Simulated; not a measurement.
# P4Cr2Zr4S2N4, PBE: a self-consistent calculation at fixed positions

Program: an electronic-structure code (development build), plane waves with its own PAW datasets. The cell is a stack of two films. It was generated, and needn't be a real material.

## Input

Lengths are in Å, energies in eV and positions fractional. Keys for the starting density, mixing and convergence are left out.

```yaml
crystal:
  lattice:
    - [3.431582, -0.012523, -0.033374]
    - [0.760302, 6.44625, 0.035577]
    - [-0.114142, 0.077718, 11.699009]
  atoms:
    - { symbol: P, position: [0.948308, 0.499117, 0.252725] }
    - { symbol: P, position: [0.876158, 0.684996, 0.065904] }
    - { symbol: P, position: [0.111524, 0.110147, 0.086815] }
    - { symbol: P, position: [0.675416, 0.055187, 0.243957] }
    - { symbol: Cr, position: [0.517974, 0.378178, 0.125727] }
    - { symbol: Cr, position: [0.288315, 0.836213, 0.172213] }
    - { symbol: Zr, position: [0.461126, 0.011195, 0.425137] }
    - { symbol: Zr, position: [0.940308, 0.005237, 0.723247] }
    - { symbol: Zr, position: [0.477602, 0.444212, 0.625089] }
    - { symbol: Zr, position: [0.945478, 0.451717, 0.926961] }
    - { symbol: S, position: [0.971494, 0.76039, 0.518818] }
    - { symbol: S, position: [0.473111, 0.750846, 0.815831] }
    - { symbol: "N", position: [0.434074, 0.355495, 0.414816] }
    - { symbol: "N", position: [0.980999, 0.337026, 0.719988] }
    - { symbol: "N", position: [0.433849, 0.135176, 0.623246] }
    - { symbol: "N", position: [0.936746, 0.127763, 0.938441] }
kpoints:
  mp_grid: { grid: [5, 3, 2], shift: [0.5, 0.0, 0.5] }
magnetization:
  spin_polarized: false
scf:
  occupations: { method: fermi_dirac }
  lower_state_search: "off"
hamiltonian:
  pseudopotentials: { kind: paw }
  xc: pbe
basis:
  ecutwfc: 420
```

## Result

- Free energy: -29858.3035 eV per cell, -1866.1440 eV per atom (its zero depends on the PAW datasets)
- Energy extrapolated to zero smearing: -29858.1401 eV per cell
- Valence electrons: 128
- k-points at the start of the run: 15
- Spin: not polarised

Electrons near each atom are the smooth valence density's integral over a sphere (radii in Å: P 1.39, Cr 1.40, Zr 1.40, S 1.32, N 1.02). The spheres may overlap, only waves up to 11 Å⁻¹ are summed, and the values aren't ionic charges.

| Atom | Electrons |
|---|---|
| P 1 | 4.35 |
| P 2 | 5.06 |
| P 3 | 5.36 |
| P 4 | 5.02 |
| Cr 5 | 13.68 |
| Cr 6 | 14.13 |
| Zr 7 | 10.20 |
| Zr 8 | 10.07 |
| Zr 9 | 10.22 |
| Zr 10 | 10.32 |
| S 11 | 5.43 |
| S 12 | 5.43 |
| N 13 | 4.47 |
| N 14 | 4.89 |
| N 15 | 4.91 |
| N 16 | 4.77 |

Long-wave Fourier components of the smooth valence density, as its integral over the cell times exp(-iG·r), in electrons:

| h k l | d, Å | Re | Im |
|---|---|---|---|
| 0 0 1 | 11.697 | 6.99 | -2.77 |
| 0 1 0 | 6.449 | 1.04 | -10.0 |
| 0 0 2 | 5.848 | -5.05 | -22.9 |
| 0 1 1 | 5.679 | -4.17 | -1.85 |
| 0 1 -1 | 5.616 | -16.8 | 3.66 |
| 0 1 2 | 4.361 | -8.86 | 0.83 |
| 0 1 -2 | 4.304 | -5.69 | -8.91 |
| 0 0 3 | 3.899 | -8.91 | -8.39 |
| 1 0 0 | 3.409 | -8.54 | -4.75 |
| 0 1 3 | 3.356 | -5.57 | -25.3 |
| 0 1 -3 | 3.317 | -0.19 | -5.79 |
| 1 0 -1 | 3.291 | 21.9 | -12.7 |
| 1 0 1 | 3.255 | 3.79 | 18.4 |
| 0 2 0 | 3.224 | 12.0 | 20.3 |

This state isn't known to be the ground state.
